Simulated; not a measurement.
# Al4H12Se8La4Rb4, PBE: a self-consistent calculation at fixed positions

Program: an electronic-structure code (development build), plane waves with its own PAW datasets. The cell is a stack of two films. It was generated, and needn't be a real material.

## Input

Lengths are in Å, energies in eV and positions fractional. Keys for the starting density, mixing and convergence are left out.

```yaml
crystal:
  lattice:
    - [4.45925, -0.024784, -0.016223]
    - [-2.207357, -3.996532, 0.005257]
    - [-0.1473, 0.028846, 41.111091]
  atoms:
    - { symbol: Al, position: [0.110328, 0.230369, 0.060706] }
    - { symbol: Al, position: [0.74167, 0.511853, 0.148571] }
    - { symbol: Al, position: [0.786264, 0.593265, 0.014944] }
    - { symbol: Al, position: [0.411228, 0.870514, 0.104794] }
    - { symbol: H, position: [0.086705, 0.914922, 0.037778] }
    - { symbol: H, position: [0.696222, 0.187048, 0.125943] }
    - { symbol: H, position: [0.563949, 0.79561, 0.007022] }
    - { symbol: H, position: [0.225891, 0.09388, 0.093024] }
    - { symbol: H, position: [0.671918, 0.011808, 0.07105] }
    - { symbol: H, position: [0.330176, 0.318747, 0.159816] }
    - { symbol: H, position: [0.127669, 0.54884, 0.081802] }
    - { symbol: H, position: [0.776322, 0.836564, 0.169922] }
    - { symbol: H, position: [0.982493, 0.352768, 0.026087] }
    - { symbol: H, position: [0.636315, 0.662974, 0.114613] }
    - { symbol: H, position: [0.541715, 0.452352, 0.048489] }
    - { symbol: H, position: [0.159119, 0.731643, 0.137142] }
    - { symbol: Se, position: [0.225548, 0.87832, 0.359053] }
    - { symbol: Se, position: [0.575767, 0.563102, 0.560837] }
    - { symbol: Se, position: [0.912798, 0.234895, 0.76433] }
    - { symbol: Se, position: [0.247897, 0.894581, 0.96727] }
    - { symbol: Se, position: [0.574863, 0.55376, 0.276222] }
    - { symbol: Se, position: [0.909704, 0.231447, 0.478092] }
    - { symbol: Se, position: [0.25587, 0.900092, 0.681679] }
    - { symbol: Se, position: [0.580363, 0.558108, 0.884236] }
    - { symbol: La, position: [0.919637, 0.23759, 0.315958] }
    - { symbol: La, position: [0.253832, 0.894264, 0.519748] }
    - { symbol: La, position: [0.590275, 0.564844, 0.722132] }
    - { symbol: La, position: [0.923054, 0.230777, 0.926106] }
    - { symbol: Rb, position: [0.249712, 0.879967, 0.215436] }
    - { symbol: Rb, position: [0.575761, 0.563378, 0.417859] }
    - { symbol: Rb, position: [0.919911, 0.22443, 0.621567] }
    - { symbol: Rb, position: [0.244781, 0.895155, 0.824154] }
kpoints:
  mp_grid: { grid: [5, 5, 1], shift: [0.0, 0.0, 0.0] }
magnetization:
  spin_polarized: false
scf:
  occupations: { method: fermi_dirac }
  lower_state_search: "off"
hamiltonian:
  pseudopotentials: { kind: paw }
  xc: pbe
basis:
  ecutwfc: 420
```

## Result

- Free energy: -84188.3783 eV per cell, -2630.8868 eV per atom (its zero depends on the PAW datasets)
- Energy extrapolated to zero smearing: -84188.3774 eV per cell
- Valence electrons: 232
- k-points at the start of the run: 13
- Spin: not polarised

Electrons near each atom are the smooth valence density's integral over a sphere (radii in Å: Al 1.40, H 0.66, Se 1.40, La 1.40, Rb 1.40). The spheres may overlap, only waves up to 11 Å⁻¹ are summed, and the values aren't ionic charges.

| Atom | Electrons |
|---|---|
| Al 1 | 2.52 |
| Al 2 | 2.45 |
| Al 3 | 2.24 |
| Al 4 | 2.60 |
| H 5 | 0.75 |
| H 6 | 0.77 |
| H 7 | 0.65 |
| H 8 | 0.77 |
| H 9 | 0.73 |
| H 10 | 0.67 |
| H 11 | 0.76 |
| H 12 | 0.68 |
| H 13 | 0.72 |
| H 14 | 0.73 |
| H 15 | 0.74 |
| H 16 | 0.75 |
| Se 17 | 15.00 |
| Se 18 | 15.02 |
| Se 19 | 15.01 |
| Se 20 | 15.02 |
| Se 21 | 15.04 |
| Se 22 | 15.01 |
| Se 23 | 15.03 |
| Se 24 | 15.01 |
| La 25 | 8.09 |
| La 26 | 8.09 |
| La 27 | 8.09 |
| La 28 | 8.10 |
| Rb 29 | 7.46 |
| Rb 30 | 7.44 |
| Rb 31 | 7.44 |
| Rb 32 | 7.44 |

Long-wave Fourier components of the smooth valence density, as its integral over the cell times exp(-iG·r), in electrons:

| h k l | d, Å | Re | Im |
|---|---|---|---|
| 0 0 1 | 41.110 | -17.2 | 16.3 |
| 0 0 2 | 20.555 | -0.86 | 22.4 |
| 0 0 3 | 13.703 | 13.5 | 14.6 |
| 0 0 4 | 10.278 | 18.4 | 1.39 |
| 0 0 5 | 8.222 | -31.6 | 23.5 |
| 0 0 6 | 6.852 | -1.20 | -2.51 |
| 0 0 7 | 5.873 | -0.77 | 2.59 |
| 0 0 8 | 5.139 | 3.84 | 2.37 |
| 0 0 9 | 4.568 | 10.4 | -4.66 |
| 0 0 10 | 4.111 | -7.62 | 40.0 |
| 0 1 0 | 4.009 | 0.40 | 12.1 |
| 0 1 -1 | 3.990 | -4.14 | 3.72 |
| 0 1 1 | 3.989 | 14.7 | 10.7 |
| 0 1 -2 | 3.936 | 2.98 | 1.73 |

This state isn't known to be the ground state.
